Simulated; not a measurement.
# SbBa2O6Nd, PBE: a self-consistent calculation at fixed positions

Program: an electronic-structure code (development build), plane waves with its own PAW datasets. The cell is strained, with displaced atoms. It was generated, and needn't be a real material.

## Input

Lengths are in Å, energies in eV and positions fractional. Keys for the starting density, mixing and convergence are left out.

```yaml
crystal:
  lattice:
    - [-0.123201, 4.449404, 4.284802]
    - [4.185189, -0.050708, 4.212309]
    - [4.143847, 4.335569, -0.009366]
  atoms:
    - { symbol: Sb, position: [0.006671, 0.000558, 0.996468] }
    - { symbol: Ba, position: [0.236545, 0.240353, 0.259191] }
    - { symbol: Ba, position: [0.756553, 0.750238, 0.763406] }
    - { symbol: O, position: [0.759747, 0.23231, 0.244757] }
    - { symbol: O, position: [0.236494, 0.766872, 0.232995] }
    - { symbol: O, position: [0.25109, 0.761539, 0.758397] }
    - { symbol: O, position: [0.761638, 0.250658, 0.757053] }
    - { symbol: O, position: [0.236359, 0.224719, 0.771427] }
    - { symbol: O, position: [0.767696, 0.765831, 0.235803] }
    - { symbol: Nd, position: [0.498373, 0.491038, 0.504625] }
kpoints:
  mp_grid: { grid: [4, 4, 4], shift: [0.5, 0.0, 0.0] }
magnetization:
  spin_polarized: false
scf:
  occupations: { method: fermi_dirac }
  lower_state_search: "off"
hamiltonian:
  pseudopotentials: { kind: paw }
  xc: pbe
basis:
  ecutwfc: 420
```

## Result

- Free energy: -29128.0968 eV per cell, -2912.8097 eV per atom (its zero depends on the PAW datasets)
- Energy extrapolated to zero smearing: -29127.8044 eV per cell
- Valence electrons: 85
- k-points at the start of the run: 32
- Spin: not polarised

Electrons near each atom are the smooth valence density's integral over a sphere (radii in Å: Sb 1.40, Ba 1.40, O 0.95, Nd 1.40). The spheres may overlap, only waves up to 11 Å⁻¹ are summed, and the values aren't ionic charges.

| Atom | Electrons |
|---|---|
| Sb 1 | 13.77 |
| Ba 2 | 7.34 |
| Ba 3 | 7.34 |
| O 4 | 5.70 |
| O 5 | 5.67 |
| O 6 | 5.70 |
| O 7 | 5.65 |
| O 8 | 5.74 |
| O 9 | 5.68 |
| Nd 10 | 11.82 |

Long-wave Fourier components of the smooth valence density, as its integral over the cell times exp(-iG·r), in electrons:

| h k l | d, Å | Re | Im |
|---|---|---|---|
| 1 0 0 | 5.080 | 4.61 | -0.58 |
| 0 1 0 | 4.966 | 4.96 | -0.55 |
| 0 0 1 | 4.907 | 4.25 | 0.51 |
| 1 1 1 | 4.889 | 3.81 | -0.66 |
| 1 0 1 | 4.415 | 19.9 | -1.08 |
| 1 1 0 | 4.252 | 19.9 | -1.31 |
| 0 1 1 | 4.223 | 19.7 | 0.63 |
| 1 -1 0 | 3.111 | 13.9 | -1.18 |
| 2 1 1 | 3.084 | 13.8 | -0.49 |
| 0 1 -1 | 3.042 | 13.6 | 1.64 |
| 1 0 -1 | 3.025 | 13.4 | 0.25 |
| 1 1 2 | 2.996 | 13.2 | -0.62 |
| 1 2 1 | 2.969 | 13.1 | -0.37 |
| 2 0 1 | 2.686 | 0.40 | -0.56 |

This state isn't known to be the ground state.
